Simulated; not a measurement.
# O4Ag2Ga2, PBE: a self-consistent calculation at fixed positions

Program: an electronic-structure code (development build), plane waves with its own PAW datasets. The cell is a slab in vacuum. It was generated, and needn't be a real material.

## Input

Lengths are in Å, energies in eV and positions fractional. Keys for the starting density, mixing and convergence are left out.

```yaml
crystal:
  lattice:
    - [2.938852, 0.0, 0.0]
    - [0.034326, -12.313613, 0.0]
    - [0.0, 0.0, 12.861764]
  atoms:
    - { symbol: O, position: [0.900096, 0.078866, 0.172774] }
    - { symbol: O, position: [0.366923, 0.575166, 0.110032] }
    - { symbol: O, position: [0.906963, 0.415686, 0.174087] }
    - { symbol: O, position: [0.437659, 0.91297, 0.095952] }
    - { symbol: Ag, position: [0.917924, 0.242224, 0.16566] }
    - { symbol: Ag, position: [0.401047, 0.747751, 0.102486] }
    - { symbol: Ga, position: [0.92032, 0.995372, 0.032502] }
    - { symbol: Ga, position: [0.89102, 0.492464, 0.029816] }
kpoints:
  mp_grid: { grid: [6, 2, 1], shift: [0.5, 0.0, 0.0] }
magnetization:
  spin_polarized: false
scf:
  occupations: { method: fermi_dirac }
  lower_state_search: "off"
hamiltonian:
  pseudopotentials: { kind: paw }
  xc: pbe
basis:
  ecutwfc: 420
```

## Result

- Free energy: -25007.3793 eV per cell, -3125.9224 eV per atom (its zero depends on the PAW datasets)
- Energy extrapolated to zero smearing: -25007.2683 eV per cell
- Valence electrons: 88
- k-points at the start of the run: 6
- Spin: not polarised

Electrons near each atom are the smooth valence density's integral over a sphere (radii in Å: O 0.95, Ag 1.40, Ga 1.40). The spheres may overlap, only waves up to 11 Å⁻¹ are summed, and the values aren't ionic charges.

| Atom | Electrons |
|---|---|
| O 1 | 5.41 |
| O 2 | 5.51 |
| O 3 | 5.35 |
| O 4 | 5.61 |
| Ag 5 | 18.00 |
| Ag 6 | 18.03 |
| Ga 7 | 12.15 |
| Ga 8 | 11.94 |

Long-wave Fourier components of the smooth valence density, as the integral over the cell of the density times exp(-iG·r), in electrons:

| h k l | d, Å | Re | Im |
|---|---|---|---|
| 0 0 1 | 12.862 | 63.7 | -49.8 |
| 0 1 0 | 12.314 | 0.51 | -0.24 |
| 0 1 1 | 8.895 | -6.00 | 6.60 |
| 0 1 -1 | 8.895 | 6.77 | 7.36 |
| 0 0 2 | 6.431 | 14.5 | -60.5 |
| 0 2 0 | 6.157 | 1.15 | 0.26 |
| 0 1 2 | 5.700 | 2.33 | 16.7 |
| 0 1 -2 | 5.700 | -1.97 | 17.8 |
| 0 2 1 | 5.553 | 6.52 | 12.1 |
| 0 2 -1 | 5.553 | 8.98 | -9.79 |
| 0 2 2 | 4.447 | 20.0 | 13.3 |
| 0 2 -2 | 4.447 | 21.7 | -7.61 |
| 0 0 3 | 4.287 | -17.2 | -34.5 |
| 0 3 0 | 4.104 | -2.10 | -0.81 |

This state isn't known to be the ground state.
